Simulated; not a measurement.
# Be2CaAl2, HSE06: a self-consistent calculation at fixed positions

Program: an electronic-structure code (development build), plane waves with its own PAW datasets. The cell is a known structure type with other elements put in, at an estimated volume. It was generated, and needn't be a real material.

## Input

Lengths are in Å, energies in eV and positions fractional. Keys for the starting density, mixing and convergence are left out.

```yaml
crystal:
  lattice:
    - [0.0, 4.017511, 0.0]
    - [4.017511, 0.0, 0.0]
    - [2.008756, 2.008756, -5.172147]
  atoms:
    - { symbol: Be, position: [0.38767, 0.38767, 0.22466] }
    - { symbol: Be, position: [0.61233, 0.61233, 0.77534] }
    - { symbol: Ca, position: [0.0, 0.0, 0.0] }
    - { symbol: Al, position: [0.75, 0.25, 0.5] }
    - { symbol: Al, position: [0.25, 0.75, 0.5] }
kpoints:
  mp_grid: { grid: [3, 3, 2], shift: [0, 0, 0] }
magnetization:
  spin_polarized: false
scf:
  occupations: { method: fermi_dirac }
hamiltonian:
  pseudopotentials: { kind: paw }
  xc: hse06
basis:
  ecutwfc: 420
```

## Result

The hybrid ran on the mesh above. Its free energy and density were then corrected to a 5×5×4 mesh, by adding the change that a PBE run showed between the two meshes.

- Free energy: -3079.5483 eV per cell, -615.9097 eV per atom (its zero depends on the PAW datasets)
- Valence electrons: 20
- k-points at the start of the run: 8
- Spin: not polarised

Electrons near each atom are the smooth valence density's integral over a sphere (radii in Å: Be 1.31, Ca 1.40, Al 1.40). The spheres may overlap, only waves up to 11 Å⁻¹ are summed, and the values aren't ionic charges.

| Atom | Electrons |
|---|---|
| Be 1 | 1.88 |
| Be 2 | 1.88 |
| Ca 3 | 8.46 |
| Al 4 | 2.18 |
| Al 5 | 2.18 |

Long-wave Fourier components of the smooth valence density, as its integral over the cell times exp(-iG·r), in electrons:

| h k l | d, Å | Re | Im |
|---|---|---|---|
| 0 0 1 | 5.172 | 4.80 | 0.00 |
| 0 1 1 | 3.745 | 5.13 | 0.00 |
| 1 0 1 | 3.745 | 5.13 | 0.00 |
| 0 1 0 | 3.745 | 5.14 | 0.00 |
| 1 0 0 | 3.745 | 5.14 | 0.00 |
| 1 -1 0 | 2.841 | 5.53 | 0.00 |
| 1 1 1 | 2.841 | 5.52 | 0.00 |
| 0 1 2 | 2.616 | 5.35 | 0.00 |
| 0 1 -1 | 2.616 | 5.35 | 0.00 |
| 1 0 2 | 2.616 | 5.35 | 0.00 |
| 1 0 -1 | 2.616 | 5.35 | 0.00 |
| 0 0 2 | 2.586 | 4.60 | 0.00 |
| 1 1 2 | 2.490 | 5.00 | 0.00 |
| 1 -1 1 | 2.490 | 5.00 | 0.00 |

This state isn't known to be the ground state.
